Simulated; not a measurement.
# Lu2O2Au2, BLYP: a self-consistent calculation at fixed positions

Program: an electronic-structure code (development build), plane waves with its own PAW datasets. The cell is a known structure type with other elements put in, at an estimated volume. It was generated, and needn't be a real material.

## Input

Lengths are in Å, energies in eV and positions fractional. Keys for the starting density, mixing and convergence are left out.

```yaml
crystal:
  lattice:
    - [3.478145, 0.0, 0.0]
    - [0.0, 3.478145, 0.0]
    - [0.0, 0.0, 7.889934]
  atoms:
    - { symbol: Lu, position: [0.0, 0.5, 0.13] }
    - { symbol: Lu, position: [0.5, 0.0, 0.87] }
    - { symbol: O, position: [0.0, 0.0, 0.0] }
    - { symbol: O, position: [0.5, 0.5, 0.0] }
    - { symbol: Au, position: [0.0, 0.5, 0.67] }
    - { symbol: Au, position: [0.5, 0.0, 0.33] }
kpoints:
  mp_grid: { grid: [5, 5, 3], shift: [0.0, 0.0, 0.0] }
magnetization:
  spin_polarized: false
scf:
  occupations: { method: fermi_dirac, width: 0.0896 }
  lower_state_search: "off"
hamiltonian:
  pseudopotentials: { kind: paw }
  xc: blyp
basis:
  ecutwfc: 420
```

## Result

- Free energy: -57008.1849 eV per cell, -9501.3641 eV per atom (its zero depends on the PAW datasets)
- Energy extrapolated to zero smearing: -57008.1847 eV per cell
- Valence electrons: 100
- k-points at the start of the run: 12
- Spin: not polarised

Electrons near each atom are the smooth valence density's integral over a sphere (radii in Å: Lu 1.40, O 0.95, Au 1.40). The spheres may overlap, only waves up to 11 Å⁻¹ are summed, and the values aren't ionic charges.

| Atom | Electrons |
|---|---|
| Lu 1 | 23.79 |
| Lu 2 | 23.79 |
| O 3 | 6.03 |
| O 4 | 6.03 |
| Au 5 | 17.87 |
| Au 6 | 17.87 |

Long-wave Fourier components of the smooth valence density, as its integral over the cell times exp(-iG·r), in electrons:

| h k l | d, Å | Re | Im |
|---|---|---|---|
| 0 0 1 | 7.890 | 26.6 | 0.00 |
| 0 0 2 | 3.945 | -7.52 | 0.00 |
| 0 1 1 | 3.183 | 0.00 | 4.28 |
| 0 1 -1 | 3.183 | 0.00 | -4.28 |
| 1 0 1 | 3.183 | 0.00 | -4.28 |
| 1 0 -1 | 3.183 | 0.00 | 4.28 |
| 0 0 3 | 2.630 | 4.33 | 0.00 |
| 0 1 2 | 2.609 | 0.00 | 48.8 |
| 0 1 -2 | 2.609 | 0.00 | -48.8 |
| 1 0 2 | 2.609 | 0.00 | -48.8 |
| 1 0 -2 | 2.609 | 0.00 | 48.8 |
| 1 1 0 | 2.459 | -41.4 | 0.00 |
| 1 -1 0 | 2.459 | -41.4 | 0.00 |
| 1 1 1 | 2.348 | -3.77 | 0.00 |

This state isn't known to be the ground state.
